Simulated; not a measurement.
# H2O4In2, a composed functional: a self-consistent calculation at fixed positions

Program: an electronic-structure code (development build), plane waves with its own PAW datasets. The cell is strained, with displaced atoms. It was generated, and needn't be a real material.

## Input

Lengths are in Å, energies in eV and positions fractional. Keys for the starting density, mixing and convergence are left out.

```yaml
crystal:
  lattice:
    - [5.128982, -0.034811, 0.027827]
    - [-0.030178, 4.466466, -0.075882]
    - [0.017299, -0.054416, 3.234605]
  atoms:
    - { symbol: H, position: [0.516209, 0.202995, 0.006451] }
    - { symbol: H, position: [0.026904, 0.804508, 0.49968] }
    - { symbol: O, position: [0.646798, 0.003134, 0.985192] }
    - { symbol: O, position: [0.138127, 0.96557, 0.522387] }
    - { symbol: O, position: [0.367425, 0.47407, 0.022564] }
    - { symbol: O, position: [0.850992, 0.517398, 0.49438] }
    - { symbol: In, position: [0.993862, 0.28371, 0.015608] }
    - { symbol: In, position: [0.506565, 0.735355, 0.500125] }
kpoints:
  mp_grid: { grid: [2, 3, 4], shift: [0, 0, 0] }
magnetization:
  spin_polarized: false
scf:
  occupations: { method: gaussian, width: 0.0465 }
hamiltonian:
  pseudopotentials: { kind: paw }
  xc: { exchange: pbe, correlation: pbe, exx: { coeff: 0.121 } }
basis:
  ecutwfc: 420
```

## Result

The hybrid ran on the mesh above. Its free energy and density were then corrected to a 4×4×6 mesh, by adding the change that a PBE run showed between the two meshes.

- Free energy: -13500.2013 eV per cell, -1687.5252 eV per atom (its zero depends on the PAW datasets)
- Valence electrons: 52
- k-points at the start of the run: 14
- Spin: not polarised

Electrons near each atom are the smooth valence density's integral over a sphere (radii in Å: H 0.66, O 0.95, In 1.40). The spheres may overlap, only waves up to 11 Å⁻¹ are summed, and the values aren't ionic charges.

| Atom | Electrons |
|---|---|
| H 1 | 0.81 |
| H 2 | 1.26 |
| O 3 | 5.86 |
| O 4 | 5.97 |
| O 5 | 5.79 |
| O 6 | 5.83 |
| In 7 | 11.80 |
| In 8 | 11.91 |

Long-wave Fourier components of the smooth valence density, as the integral over the cell of the density times exp(-iG·r), in electrons:

| h k l | d, Å | Re | Im |
|---|---|---|---|
| 1 0 0 | 5.128 | -0.21 | 1.32 |
| 0 1 0 | 4.464 | -2.58 | 0.93 |
| 1 -1 0 | 3.390 | -0.45 | 13.4 |
| 1 1 0 | 3.345 | -0.42 | -13.7 |
| 0 0 1 | 3.233 | -0.10 | -0.53 |
| 1 0 1 | 2.748 | 2.10 | -0.10 |
| 1 0 -1 | 2.722 | 2.39 | 0.30 |
| 0 1 -1 | 2.662 | 0.25 | -18.1 |
| 0 1 1 | 2.578 | -1.45 | -14.1 |
| 2 0 0 | 2.564 | 10.5 | -0.26 |
| 1 -1 1 | 2.378 | -0.81 | 11.5 |
| 1 1 -1 | 2.346 | -2.02 | 11.1 |
| 1 1 1 | 2.304 | -2.33 | 11.1 |
| 1 -1 -1 | 2.302 | -2.63 | 11.5 |

This state isn't known to be the ground state.
